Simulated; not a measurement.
# Mo2Ti2Sr4O12, PBE +U: a self-consistent calculation at fixed positions

Program: an electronic-structure code (development build), plane waves with its own PAW datasets. The cell is a known structure type with other elements put in, at an estimated volume. It was generated, and needn't be a real material.

## Input

Lengths are in Å, energies in eV and positions fractional. Keys for the starting density, mixing and convergence are left out.

```yaml
crystal:
  lattice:
    - [0.0, 7.96346173, 7.96346173]
    - [3.98173086, 0.0, 3.98173086]
    - [3.98173086, 3.98173086, 0.0]
  atoms:
    - { symbol: Mo, position: [0.0, 0.0, 0.0] }
    - { symbol: Mo, position: [0.5, 0.0, 0.0] }
    - { symbol: Ti, position: [0.25, 0.5, 0.5] }
    - { symbol: Ti, position: [0.75, 0.5, 0.5] }
    - { symbol: Sr, position: [0.125, 0.25, 0.25] }
    - { symbol: Sr, position: [0.625, 0.25, 0.25] }
    - { symbol: Sr, position: [0.375, 0.75, 0.75] }
    - { symbol: Sr, position: [0.875, 0.75, 0.75] }
    - { symbol: O, position: [0.375, 0.25, 0.25] }
    - { symbol: O, position: [0.875, 0.25, 0.25] }
    - { symbol: O, position: [0.125, 0.75, 0.25] }
    - { symbol: O, position: [0.625, 0.75, 0.25] }
    - { symbol: O, position: [0.125, 0.75, 0.75] }
    - { symbol: O, position: [0.625, 0.75, 0.75] }
    - { symbol: O, position: [0.375, 0.25, 0.75] }
    - { symbol: O, position: [0.875, 0.25, 0.75] }
    - { symbol: O, position: [0.125, 0.25, 0.75] }
    - { symbol: O, position: [0.625, 0.25, 0.75] }
    - { symbol: O, position: [0.375, 0.75, 0.25] }
    - { symbol: O, position: [0.875, 0.75, 0.25] }
kpoints:
  mp_grid: { grid: [2, 4, 4], shift: [0.5, 0.0, 0.0] }
magnetization:
  spin_polarized: true
scf:
  occupations: { method: fermi_dirac }
hamiltonian:
  pseudopotentials: { kind: paw }
  xc: pbe
  hubbard:
    projectors: all-electron-ortho-atomic
    sites:
      - { species: Mo, l: d, u: 1.91, j: 0.91 }
      - { species: Ti, l: d, u: 5.44, j: 0.99 }
basis:
  ecutwfc: 420
```

## Result

- Free energy: -35913.0176 eV per cell, -1795.6509 eV per atom (its zero depends on the PAW datasets)
- Energy extrapolated to zero smearing: -35912.9310 eV per cell
- Valence electrons: 164
- k-points at the start of the run: 16 (the crystal's symmetry wasn't imposed)
- Spin: collinear
- Total spin moment of the cell: about 4.0 μB

Electrons near each atom are the smooth valence density's integral over a sphere (radii in Å: Mo 1.40, Ti 1.40, Sr 1.40, O 0.95). The spheres may overlap, only waves up to 11 Å⁻¹ are summed, and the values aren't ionic charges. The spin moments are the program's own, from other spheres that don't overlap.

| Atom | Electrons | Spin moment, μB |
|---|---|---|
| Mo 1 | 13.34 | 0.89 |
| Mo 2 | 13.34 | 0.89 |
| Ti 3 | 11.69 | 0.28 |
| Ti 4 | 11.69 | 0.28 |
| Sr 5 | 8.02 | 0.01 |
| Sr 6 | 8.02 | 0.01 |
| Sr 7 | 8.02 | 0.01 |
| Sr 8 | 8.02 | 0.01 |
| O 9 | 5.74 | 0.00 |
| O 10 | 5.74 | 0.00 |
| O 11 | 5.74 | 0.00 |
| O 12 | 5.74 | 0.00 |
| O 13 | 5.74 | 0.00 |
| O 14 | 5.74 | 0.00 |
| O 15 | 5.74 | 0.00 |
| O 16 | 5.74 | 0.00 |
| O 17 | 5.74 | 0.00 |
| O 18 | 5.74 | 0.00 |
| O 19 | 5.74 | 0.00 |
| O 20 | 5.74 | 0.00 |

Long-wave Fourier components of the smooth valence density, as its integral over the cell times exp(-iG·r), in electrons:

| h k l | d, Å | Re | Im |
|---|---|---|---|
| 2 0 0 | 4.598 | 2.38 | 0.00 |
| 2 1 1 | 4.598 | 2.38 | 0.00 |
| 0 1 0 | 4.598 | 2.38 | 0.00 |
| 0 0 1 | 4.598 | 2.38 | 0.00 |
| 2 1 0 | 3.982 | 32.5 | 0.00 |
| 2 0 1 | 3.982 | 32.5 | 0.00 |
| 0 1 1 | 3.982 | 32.5 | 0.00 |
| 4 1 1 | 2.816 | 27.4 | 0.00 |
| 2 -1 0 | 2.816 | 27.4 | 0.00 |
| 2 0 -1 | 2.816 | 27.4 | 0.00 |
| 2 2 1 | 2.816 | 27.4 | 0.00 |
| 0 1 -1 | 2.816 | 27.4 | 0.00 |
| 2 1 2 | 2.816 | 27.4 | 0.00 |
| 4 0 0 | 2.299 | -33.7 | 0.00 |

This state isn't known to be the ground state.
